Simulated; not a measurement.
# Ni4Si2O8, PBEsol: a self-consistent calculation at fixed positions

Program: an electronic-structure code (development build), plane waves with its own PAW datasets. The cell matches entry 9005829 of the Crystallography Open Database, at 1.034 times its volume per atom.

## Input

Lengths are in Å, energies in eV and positions fractional. Keys for the starting density, mixing and convergence are left out.

```yaml
crystal:
  lattice:
    - [0.0, 4.08908845, 4.08908845]
    - [4.08908845, 0.0, 4.08908845]
    - [4.08908845, 4.08908845, 0.0]
  atoms:
    - { symbol: Ni, position: [0.625, 0.625, 0.625] }
    - { symbol: Ni, position: [0.125, 0.625, 0.625] }
    - { symbol: Ni, position: [0.625, 0.625, 0.125] }
    - { symbol: Ni, position: [0.625, 0.125, 0.625] }
    - { symbol: Si, position: [0.0, 0.0, 0.0] }
    - { symbol: Si, position: [0.25, 0.25, 0.25] }
    - { symbol: O, position: [0.368, 0.368, 0.368] }
    - { symbol: O, position: [0.354, 0.882, 0.882] }
    - { symbol: O, position: [0.368, 0.368, 0.896] }
    - { symbol: O, position: [0.882, 0.354, 0.882] }
    - { symbol: O, position: [0.896, 0.368, 0.368] }
    - { symbol: O, position: [0.882, 0.882, 0.882] }
    - { symbol: O, position: [0.368, 0.896, 0.368] }
    - { symbol: O, position: [0.882, 0.882, 0.354] }
kpoints:
  mp_grid: { grid: [4, 4, 4], shift: [0.0, 0.0, 0.0] }
magnetization:
  spin_polarized: false
scf:
  occupations: { method: fermi_dirac }
  lower_state_search: "off"
hamiltonian:
  pseudopotentials: { kind: paw }
  xc: pbesol
basis:
  ecutwfc: 420
```

## Result

- Free energy: -28947.8871 eV per cell, -2067.7062 eV per atom (its zero depends on the PAW datasets)
- Energy extrapolated to zero smearing: -28947.5392 eV per cell
- Valence electrons: 128
- k-points at the start of the run: 8
- Spin: not polarised

Electrons near each atom are the smooth valence density's integral over a sphere (radii in Å: Ni 1.38, Si 1.40, O 0.95). The spheres may overlap, only waves up to 11 Å⁻¹ are summed, and the values aren't ionic charges.

| Atom | Electrons |
|---|---|
| Ni 1 | 17.63 |
| Ni 2 | 17.63 |
| Ni 3 | 17.63 |
| Ni 4 | 17.63 |
| Si 5 | 6.51 |
| Si 6 | 6.51 |
| O 7 | 5.74 |
| O 8 | 5.74 |
| O 9 | 5.74 |
| O 10 | 5.74 |
| O 11 | 5.74 |
| O 12 | 5.74 |
| O 13 | 5.74 |
| O 14 | 5.74 |

Long-wave Fourier components of the smooth valence density, as its integral over the cell times exp(-iG·r), in electrons:

| h k l | d, Å | Re | Im |
|---|---|---|---|
| 0 0 1 | 4.722 | -18.1 | 18.1 |
| 0 1 0 | 4.722 | -18.1 | 18.1 |
| 1 0 0 | 4.722 | -18.1 | 18.1 |
| 1 1 1 | 4.722 | -18.1 | -18.1 |
| 0 1 -1 | 2.891 | 1.86 | 0.00 |
| 1 0 -1 | 2.891 | 1.86 | 0.00 |
| 1 1 2 | 2.891 | 1.86 | 0.00 |
| 1 2 1 | 2.891 | 1.86 | 0.00 |
| 1 -1 0 | 2.891 | 1.86 | 0.00 |
| 2 1 1 | 2.891 | 1.86 | 0.00 |
| 0 1 2 | 2.466 | 18.2 | 18.2 |
| 0 2 1 | 2.466 | 18.2 | 18.2 |
| 1 0 2 | 2.466 | 18.2 | 18.2 |
| 1 1 -1 | 2.466 | 18.2 | -18.2 |

This state isn't known to be the ground state.
